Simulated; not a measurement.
# PrAu2In, a composed functional: a self-consistent calculation at fixed positions

Program: an electronic-structure code (development build), plane waves with its own PAW datasets. The cell is a known structure type with other elements put in, at an estimated volume. It was generated, and needn't be a real material.

## Input

Lengths are in Å, energies in eV and positions fractional. Keys for the starting density, mixing and convergence are left out.

```yaml
crystal:
  lattice:
    - [0.0, 3.565385, 3.565385]
    - [3.565385, 0.0, 3.565385]
    - [3.565385, 3.565385, 0.0]
  atoms:
    - { symbol: Pr, position: [0.5, 0.5, 0.5] }
    - { symbol: Au, position: [0.25, 0.25, 0.25] }
    - { symbol: Au, position: [0.75, 0.75, 0.75] }
    - { symbol: In, position: [0.0, 0.0, 0.0] }
kpoints:
  mp_grid: { grid: [5, 5, 5], shift: [0.0, 0.0, 0.0] }
magnetization:
  spin_polarized: false
scf:
  occupations: { method: fermi_dirac }
  lower_state_search: "off"
hamiltonian:
  pseudopotentials: { kind: paw }
  xc:
    exchange: { pbe: { weight: 1.0, kappa: 1.191, mu: 0.1364 } }
    correlation: lyp
basis:
  ecutwfc: 420
```

## Result

- Free energy: -38374.4586 eV per cell, -9593.6147 eV per atom (its zero depends on the PAW datasets)
- Energy extrapolated to zero smearing: -38374.2282 eV per cell
- Valence electrons: 64
- k-points at the start of the run: 10
- Spin: not polarised

Electrons near each atom are the smooth valence density's integral over a sphere (radii in Å: Pr 1.40, Au 1.40, In 1.40). The spheres may overlap, only waves up to 11 Å⁻¹ are summed, and the values aren't ionic charges.

| Atom | Electrons |
|---|---|
| Pr 1 | 10.44 |
| Au 2 | 17.87 |
| Au 3 | 17.87 |
| In 4 | 11.44 |

Long-wave Fourier components of the smooth valence density, as the integral over the cell of the density times exp(-iG·r), in electrons:

| h k l | d, Å | Re | Im |
|---|---|---|---|
| 0 0 1 | 4.117 | 1.49 | 0.00 |
| 0 1 0 | 4.117 | 1.49 | 0.00 |
| 1 0 0 | 4.117 | 1.49 | 0.00 |
| 1 1 1 | 4.117 | 1.49 | 0.00 |
| 0 1 1 | 3.565 | -11.2 | 0.00 |
| 1 0 1 | 3.565 | -11.2 | 0.00 |
| 1 1 0 | 3.565 | -11.2 | 0.00 |
| 0 1 -1 | 2.521 | 30.1 | 0.00 |
| 1 0 -1 | 2.521 | 30.1 | 0.00 |
| 1 1 2 | 2.521 | 30.1 | 0.00 |
| 1 2 1 | 2.521 | 30.1 | 0.00 |
| 1 -1 0 | 2.521 | 30.1 | 0.00 |
| 2 1 1 | 2.521 | 30.1 | 0.00 |
| 1 2 2 | 2.150 | 2.27 | 0.00 |

This state isn't known to be the ground state. Spin polarisation was switched off, and a magnetic state may lie much lower.
